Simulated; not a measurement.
# O2Bi2F2Ca2, HSE06: a self-consistent calculation at fixed positions

Program: an electronic-structure code (development build), plane waves with its own PAW datasets. The cell is strained, with displaced atoms. It was generated, and needn't be a real material.

## Input

Lengths are in Å, energies in eV and positions fractional. Keys for the starting density, mixing and convergence are left out.

```yaml
crystal:
  lattice:
    - [2.670254, 2.682067, -0.000428]
    - [2.718282, -2.730096, 0.018336]
    - [-0.045405, 0.047576, -13.534886]
  atoms:
    - { symbol: O, position: [0.243985, 0.180934, 0.995968] }
    - { symbol: O, position: [0.778413, 0.774083, 0.005017] }
    - { symbol: Bi, position: [0.237844, 0.781076, 0.903131] }
    - { symbol: Bi, position: [0.765195, 0.253157, 0.090463] }
    - { symbol: F, position: [0.244864, 0.235446, 0.50214] }
    - { symbol: F, position: [0.781357, 0.732735, 0.497467] }
    - { symbol: Ca, position: [0.287264, 0.759286, 0.590383] }
    - { symbol: Ca, position: [0.715625, 0.222379, 0.380775] }
kpoints:
  mp_grid: { grid: [3, 3, 1], shift: [0, 0, 0] }
magnetization:
  spin_polarized: false
scf:
  occupations: { method: fermi_dirac, width: 0.0305 }
hamiltonian:
  pseudopotentials: { kind: paw }
  xc: hse06
basis:
  ecutwfc: 420
```

## Result

The hybrid ran on the mesh above. Its free energy and density were then corrected to a 5×5×2 mesh, by adding the change that a PBE run showed between the two meshes.

- Free energy: -31187.8134 eV per cell, -3898.4767 eV per atom (its zero depends on the PAW datasets)
- Valence electrons: 76
- k-points at the start of the run: 5
- Spin: not polarised

Electrons near each atom are the smooth valence density's integral over a sphere (radii in Å: O 0.95, Bi 1.40, F 0.96, Ca 1.40). The spheres may overlap, only waves up to 11 Å⁻¹ are summed, and the values aren't ionic charges.

| Atom | Electrons |
|---|---|
| O 1 | 5.78 |
| O 2 | 5.72 |
| Bi 3 | 12.84 |
| Bi 4 | 12.70 |
| F 5 | 6.77 |
| F 6 | 6.77 |
| Ca 7 | 8.44 |
| Ca 8 | 8.26 |

Long-wave Fourier components of the smooth valence density, as its integral over the cell times exp(-iG·r), in electrons:

| h k l | d, Å | Re | Im |
|---|---|---|---|
| 0 0 1 | 13.534 | 6.91 | -0.94 |
| 0 0 2 | 6.767 | 38.6 | 1.17 |
| 0 0 3 | 4.511 | -0.97 | 1.18 |
| 0 1 0 | 3.852 | 6.03 | 0.39 |
| 1 0 0 | 3.785 | 1.23 | -0.28 |
| 0 1 -1 | 3.715 | 20.8 | -1.40 |
| 0 1 1 | 3.696 | -14.5 | -0.08 |
| 1 0 1 | 3.645 | 21.4 | 0.95 |
| 1 0 -1 | 3.645 | -14.9 | 0.90 |
| 0 0 4 | 3.384 | -0.78 | -4.93 |
| 0 1 -2 | 3.362 | 7.75 | -0.63 |
| 0 1 2 | 3.334 | -1.09 | 4.20 |
| 1 0 2 | 3.303 | 7.13 | -1.76 |
| 1 0 -2 | 3.303 | -2.80 | -1.42 |

This state isn't known to be the ground state.
